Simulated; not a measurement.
# Sr2F2Zn2P2, a composed functional: a self-consistent calculation at fixed positions

Program: an electronic-structure code (development build), plane waves with its own PAW datasets. The cell is strained, with displaced atoms. It was generated, and needn't be a real material.

## Input

Lengths are in Å, energies in eV and positions fractional. Keys for the starting density, mixing and convergence are left out.

```yaml
crystal:
  lattice:
    - [3.994052, -0.070661, -0.087891]
    - [-0.070661, 4.190317, -0.020996]
    - [-0.196456, -0.046931, 9.038182]
  atoms:
    - { symbol: Sr, position: [0.230375, 0.249047, 0.342994] }
    - { symbol: Sr, position: [0.756563, 0.756129, 0.662005] }
    - { symbol: F, position: [0.237933, 0.72808, 0.510079] }
    - { symbol: F, position: [0.743109, 0.259765, 0.504579] }
    - { symbol: Zn, position: [0.240302, 0.749394, 0.994518] }
    - { symbol: Zn, position: [0.764359, 0.251359, 0.005656] }
    - { symbol: P, position: [0.768082, 0.751909, 0.167034] }
    - { symbol: P, position: [0.255671, 0.245042, 0.830248] }
kpoints:
  mp_grid: { grid: [5, 4, 2], shift: [0.5, 0.0, 0.0] }
magnetization:
  spin_polarized: false
scf:
  occupations: { method: fermi_dirac }
  lower_state_search: "off"
hamiltonian:
  pseudopotentials: { kind: paw }
  xc: { exchange: r2scan, correlation: pbesol }
basis:
  ecutwfc: 500
```

## Result

- Free energy: -16942.1007 eV per cell, -2117.7626 eV per atom (its zero depends on the PAW datasets)
- Energy extrapolated to zero smearing: -16942.1007 eV per cell
- Valence electrons: 68
- k-points at the start of the run: 22
- Spin: not polarised

Electrons near each atom are the smooth valence density's integral over a sphere (radii in Å: Sr 1.40, F 0.96, Zn 1.40, P 1.39). The spheres may overlap, only waves up to 11 Å⁻¹ are summed, and the values aren't ionic charges.

| Atom | Electrons |
|---|---|
| Sr 1 | 8.00 |
| Sr 2 | 8.03 |
| F 3 | 6.77 |
| F 4 | 6.77 |
| Zn 5 | 11.23 |
| Zn 6 | 11.23 |
| P 7 | 4.60 |
| P 8 | 4.59 |

Long-wave Fourier components of the smooth valence density, as its integral over the cell times exp(-iG·r), in electrons:

| h k l | d, Å | Re | Im |
|---|---|---|---|
| 0 0 1 | 9.031 | 3.96 | 0.83 |
| 0 0 2 | 4.516 | 23.6 | -1.10 |
| 0 1 0 | 4.188 | -0.96 | -0.04 |
| 1 0 0 | 3.989 | 2.92 | 0.02 |
| 0 1 -1 | 3.816 | 6.86 | 0.10 |
| 0 1 1 | 3.783 | -4.77 | 0.40 |
| 1 0 -1 | 3.710 | 4.87 | 0.86 |
| 1 0 1 | 3.591 | -3.23 | -0.61 |
| 0 1 -2 | 3.088 | -12.6 | -0.32 |
| 1 0 -2 | 3.057 | -11.6 | -0.27 |
| 0 1 2 | 3.054 | 9.71 | -0.29 |
| 0 0 3 | 3.010 | 11.3 | 0.99 |
| 1 -1 0 | 2.940 | -15.1 | 0.18 |
| 1 0 2 | 2.927 | 12.9 | -0.13 |

This state isn't known to be the ground state.
